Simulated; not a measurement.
# O6MoBa2Dy, PBE: a self-consistent calculation at fixed positions

Program: an electronic-structure code (development build), plane waves with its own PAW datasets. The cell is a known structure type with other elements put in, at an estimated volume. It was generated, and needn't be a real material.

## Input

Lengths are in Å, energies in eV and positions fractional. Keys for the starting density, mixing and convergence are left out.

```yaml
crystal:
  lattice:
    - [0.0, 4.28020532, 4.28020532]
    - [4.28020532, 0.0, 4.28020532]
    - [4.28020532, 4.28020532, 0.0]
  atoms:
    - { symbol: O, position: [0.718, 0.282, 0.282] }
    - { symbol: O, position: [0.282, 0.718, 0.282] }
    - { symbol: O, position: [0.282, 0.718, 0.718] }
    - { symbol: O, position: [0.718, 0.282, 0.718] }
    - { symbol: O, position: [0.282, 0.282, 0.718] }
    - { symbol: O, position: [0.718, 0.718, 0.282] }
    - { symbol: Mo, position: [0.5, 0.5, 0.5] }
    - { symbol: Ba, position: [0.25, 0.25, 0.25] }
    - { symbol: Ba, position: [0.75, 0.75, 0.75] }
    - { symbol: Dy, position: [0.0, 0.0, 0.0] }
kpoints:
  mp_grid: { grid: [4, 4, 4], shift: [0.0, 0.0, 0.0] }
magnetization:
  spin_polarized: true
scf:
  occupations: { method: fermi_dirac }
hamiltonian:
  pseudopotentials: { kind: paw }
  xc: pbe
basis:
  ecutwfc: 420
```

## Result

- Free energy: -30876.6146 eV per cell, -3087.6615 eV per atom (its zero depends on the PAW datasets)
- Energy extrapolated to zero smearing: -30876.5169 eV per cell
- Valence electrons: 90
- k-points at the start of the run: 36 (the crystal's symmetry wasn't imposed)
- Spin: collinear
- Total spin moment of the cell: about 4.4 μB

Electrons near each atom are the smooth valence density's integral over a sphere (radii in Å: O 0.95, Mo 1.40, Ba 1.40, Dy 1.40). The spheres may overlap, only waves up to 11 Å⁻¹ are summed, and the values aren't ionic charges. The spin moments are the program's own, from other spheres that don't overlap.

| Atom | Electrons | Spin moment, μB |
|---|---|---|
| O 1 | 5.74 | 0.00 |
| O 2 | 5.74 | 0.00 |
| O 3 | 5.74 | 0.00 |
| O 4 | 5.74 | 0.00 |
| O 5 | 5.74 | 0.00 |
| O 6 | 5.74 | 0.00 |
| Mo 7 | 14.42 | -0.07 |
| Ba 8 | 7.34 | 0.00 |
| Ba 9 | 7.34 | 0.00 |
| Dy 10 | 17.86 | 4.53 |

Long-wave Fourier components of the smooth valence density, as its integral over the cell times exp(-iG·r), in electrons:

| h k l | d, Å | Re | Im |
|---|---|---|---|
| 0 0 1 | 4.942 | -1.02 | 0.00 |
| 0 1 0 | 4.942 | -1.02 | 0.00 |
| 1 0 0 | 4.942 | -1.02 | 0.00 |
| 1 1 1 | 4.942 | -1.02 | 0.00 |
| 0 1 1 | 4.280 | 25.7 | 0.00 |
| 1 0 1 | 4.280 | 25.7 | 0.00 |
| 1 1 0 | 4.280 | 25.7 | 0.00 |
| 1 2 1 | 3.027 | 19.5 | 0.00 |
| 2 1 1 | 3.027 | 19.5 | 0.00 |
| 0 1 -1 | 3.027 | 19.5 | 0.00 |
| 1 0 -1 | 3.027 | 19.5 | 0.00 |
| 1 1 2 | 3.027 | 19.5 | 0.00 |
| 1 -1 0 | 3.027 | 19.5 | 0.00 |
| 0 1 2 | 2.581 | 6.31 | 0.00 |

This state isn't known to be the ground state. An open f shell has many self-consistent states, and a run often ends in a higher one.
